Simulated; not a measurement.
# V4Hf2, LDA: a self-consistent calculation at fixed positions

Program: an electronic-structure code (development build), plane waves with its own PAW datasets. The cell is a slab in vacuum. It was generated, and needn't be a real material.

## Input

Lengths are in Å, energies in eV and positions fractional. Keys for the starting density, mixing and convergence are left out.

```yaml
crystal:
  lattice:
    - [5.187785, 0.0, 0.0]
    - [0.010089, -5.190365, 0.0]
    - [0.0, 0.0, 13.9855]
  atoms:
    - { symbol: V, position: [0.944147, 0.311186, 0.156216] }
    - { symbol: V, position: [0.461721, 0.318071, 0.168236] }
    - { symbol: V, position: [0.703922, 0.090113, 0.033035] }
    - { symbol: V, position: [0.677825, 0.571328, 0.03462] }
    - { symbol: Hf, position: [0.215684, 0.820715, 0.103993] }
    - { symbol: Hf, position: [0.724506, 0.827057, 0.227603] }
kpoints:
  mp_grid: { grid: [4, 4, 1], shift: [0.0, 0.0, 0.0] }
magnetization:
  spin_polarized: false
scf:
  occupations: { method: fermi_dirac }
  lower_state_search: "off"
hamiltonian:
  pseudopotentials: { kind: paw }
  xc: lda
basis:
  ecutwfc: 420
```

## Result

- Free energy: -42385.3366 eV per cell, -7064.2228 eV per atom (its zero depends on the PAW datasets)
- Energy extrapolated to zero smearing: -42385.1456 eV per cell
- Valence electrons: 104
- k-points at the start of the run: 10
- Spin: not polarised

Electrons near each atom are the smooth valence density's integral over a sphere (radii in Å: V 1.40, Hf 1.40). The spheres may overlap, only waves up to 11 Å⁻¹ are summed, and the values aren't ionic charges.

| Atom | Electrons |
|---|---|
| V 1 | 12.24 |
| V 2 | 12.17 |
| V 3 | 12.18 |
| V 4 | 12.14 |
| Hf 5 | 23.88 |
| Hf 6 | 23.84 |

Long-wave Fourier components of the smooth valence density, as its integral over the cell times exp(-iG·r), in electrons:

| h k l | d, Å | Re | Im |
|---|---|---|---|
| 0 0 1 | 13.986 | 61.9 | -67.5 |
| 0 0 2 | 6.993 | -5.77 | -60.7 |
| 0 1 0 | 5.190 | 10.5 | 18.3 |
| 1 0 0 | 5.188 | -7.02 | 21.6 |
| 0 1 1 | 4.866 | 17.9 | -1.30 |
| 0 1 -1 | 4.866 | -10.1 | 15.2 |
| 1 0 1 | 4.864 | 9.58 | 9.40 |
| 1 0 -1 | 4.864 | -17.4 | 3.44 |
| 0 0 3 | 4.662 | -21.3 | -15.1 |
| 0 1 2 | 4.168 | 2.55 | -9.24 |
| 0 1 -2 | 4.168 | -10.1 | -1.56 |
| 1 0 2 | 4.166 | -5.31 | -8.41 |
| 1 0 -2 | 4.166 | 3.53 | -7.35 |
| 1 1 0 | 3.673 | 4.72 | 1.17 |

This state isn't known to be the ground state.
